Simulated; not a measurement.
# Ag4P4Eu4, PBE: a self-consistent calculation at fixed positions

Program: an electronic-structure code (development build), plane waves with its own PAW datasets. The cell is strained, with displaced atoms. It was generated, and needn't be a real material.

## Input

Lengths are in Å, energies in eV and positions fractional. Keys for the starting density, mixing and convergence are left out.

```yaml
crystal:
  lattice:
    - [6.3879, 3.838551, 0.220025]
    - [-2.087723, 3.766538, 0.019686]
    - [2.333722, 3.950237, 8.201788]
  atoms:
    - { symbol: Ag, position: [0.293932, 0.580922, 0.766066] }
    - { symbol: Ag, position: [0.788056, 0.146617, 0.757556] }
    - { symbol: Ag, position: [0.229495, 0.854679, 0.255267] }
    - { symbol: Ag, position: [0.725682, 0.33644, 0.246642] }
    - { symbol: P, position: [0.02474, 0.362233, 0.25469] }
    - { symbol: P, position: [0.559072, 0.833574, 0.234821] }
    - { symbol: P, position: [0.451587, 0.082657, 0.755783] }
    - { symbol: P, position: [0.946251, 0.666252, 0.736582] }
    - { symbol: Eu, position: [0.989182, 0.00113, 0.005196] }
    - { symbol: Eu, position: [0.507718, 0.492145, 0.994194] }
    - { symbol: Eu, position: [0.252289, 0.235345, 0.496364] }
    - { symbol: Eu, position: [0.760254, 0.766114, 0.502302] }
kpoints:
  mp_grid: { grid: [3, 4, 3], shift: [0.5, 0.0, 0.0] }
magnetization:
  spin_polarized: false
scf:
  occupations: { method: fermi_dirac }
  lower_state_search: "off"
hamiltonian:
  pseudopotentials: { kind: paw }
  xc: pbe
basis:
  ecutwfc: 420
```

## Result

- Free energy: -68432.5979 eV per cell, -5702.7165 eV per atom (its zero depends on the PAW datasets)
- Energy extrapolated to zero smearing: -68430.8291 eV per cell
- Valence electrons: 164
- k-points at the start of the run: 19
- Spin: not polarised

Electrons near each atom are the smooth valence density's integral over a sphere (radii in Å: Ag 1.40, P 1.39, Eu 1.40). The spheres may overlap, only waves up to 11 Å⁻¹ are summed, and the values aren't ionic charges.

| Atom | Electrons |
|---|---|
| Ag 1 | 18.26 |
| Ag 2 | 18.36 |
| Ag 3 | 18.26 |
| Ag 4 | 18.41 |
| P 5 | 4.64 |
| P 6 | 4.66 |
| P 7 | 4.63 |
| P 8 | 4.62 |
| Eu 9 | 14.76 |
| Eu 10 | 14.75 |
| Eu 11 | 14.72 |
| Eu 12 | 14.75 |

Long-wave Fourier components of the smooth valence density, as its integral over the cell times exp(-iG·r), in electrons:

| h k l | d, Å | Re | Im |
|---|---|---|---|
| 0 0 1 | 8.071 | 2.51 | -0.16 |
| 1 0 1 | 6.910 | -2.26 | 0.29 |
| 1 0 0 | 6.612 | -0.10 | 2.79 |
| 1 0 2 | 4.485 | 6.07 | -1.65 |
| 1 0 -1 | 4.244 | -1.58 | 2.76 |
| 0 1 1 | 4.166 | -0.81 | -5.89 |
| 0 1 0 | 4.151 | 0.41 | -4.90 |
| 0 0 2 | 4.036 | -23.0 | 4.42 |
| 1 1 1 | 3.782 | 12.6 | -1.97 |
| 2 0 1 | 3.719 | 15.8 | 2.10 |
| 1 -1 0 | 3.671 | 7.54 | 5.06 |
| 1 1 2 | 3.473 | -41.2 | 3.47 |
| 2 0 2 | 3.455 | 40.5 | -8.51 |
| 1 1 0 | 3.378 | 39.2 | 3.69 |

This state isn't known to be the ground state.
